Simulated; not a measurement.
# Sc, PBE: a self-consistent calculation at fixed positions

Program: an electronic-structure code (development build), plane waves with its own PAW datasets. The cell is a known structure type with other elements put in, then strained and with its atoms displaced. It was generated, and needn't be a real material.

## Input

Lengths are in Å, energies in eV and positions fractional. Keys for the starting density, mixing and convergence are left out.

```yaml
crystal:
  lattice:
    - [-1.793068, 1.763136, 1.728884]
    - [1.728461, -1.74115, 1.642291]
    - [1.818345, 1.766427, -1.706898]
  atoms:
    - { symbol: Sc, position: [0.991971, 0.032838, 0.006114] }
kpoints:
  mp_grid: { grid: [7, 7, 7], shift: [0.5, 0.5, 0.0] }
magnetization:
  spin_polarized: false
scf:
  occupations: { method: fermi_dirac }
  lower_state_search: "off"
hamiltonian:
  pseudopotentials: { kind: paw }
  xc: pbe
basis:
  ecutwfc: 420
```

## Result

- Free energy: -2135.6192 eV per cell, -2135.6192 eV per atom (its zero depends on the PAW datasets)
- Energy extrapolated to zero smearing: -2135.5834 eV per cell
- Valence electrons: 11
- k-points at the start of the run: 172
- Spin: not polarised

Electrons near each atom are the smooth valence density's integral over a sphere (radii in Å: Sc 1.40). The spheres may overlap, only waves up to 11 Å⁻¹ are summed, and the values aren't ionic charges.

| Atom | Electrons |
|---|---|
| Sc 1 | 9.66 |

Long-wave Fourier components of the smooth valence density, as its integral over the cell times exp(-iG·r), in electrons:

| h k l | d, Å | Re | Im |
|---|---|---|---|
| 0 0 1 | 2.519 | 5.33 | -0.20 |
| 1 0 -1 | 2.489 | 5.25 | 0.47 |
| 1 -1 0 | 2.483 | 5.09 | 1.34 |
| 1 0 0 | 2.453 | 5.19 | 0.26 |
| 0 1 -1 | 2.421 | 5.06 | -0.86 |
| 0 1 0 | 2.398 | 4.98 | -1.04 |
| 1 -1 -1 | 1.772 | 3.34 | 1.02 |
| 1 -1 1 | 1.764 | 3.38 | 0.75 |
| 1 1 -1 | 1.685 | 3.16 | -0.37 |
| 1 0 -2 | 1.456 | 2.21 | 0.28 |
| 2 -1 -1 | 1.448 | 2.07 | 0.74 |
| 0 1 -2 | 1.440 | 2.15 | -0.28 |
| 2 -1 0 | 1.439 | 2.06 | 0.65 |
| 1 0 1 | 1.434 | 2.13 | 0.03 |

This state isn't known to be the ground state.
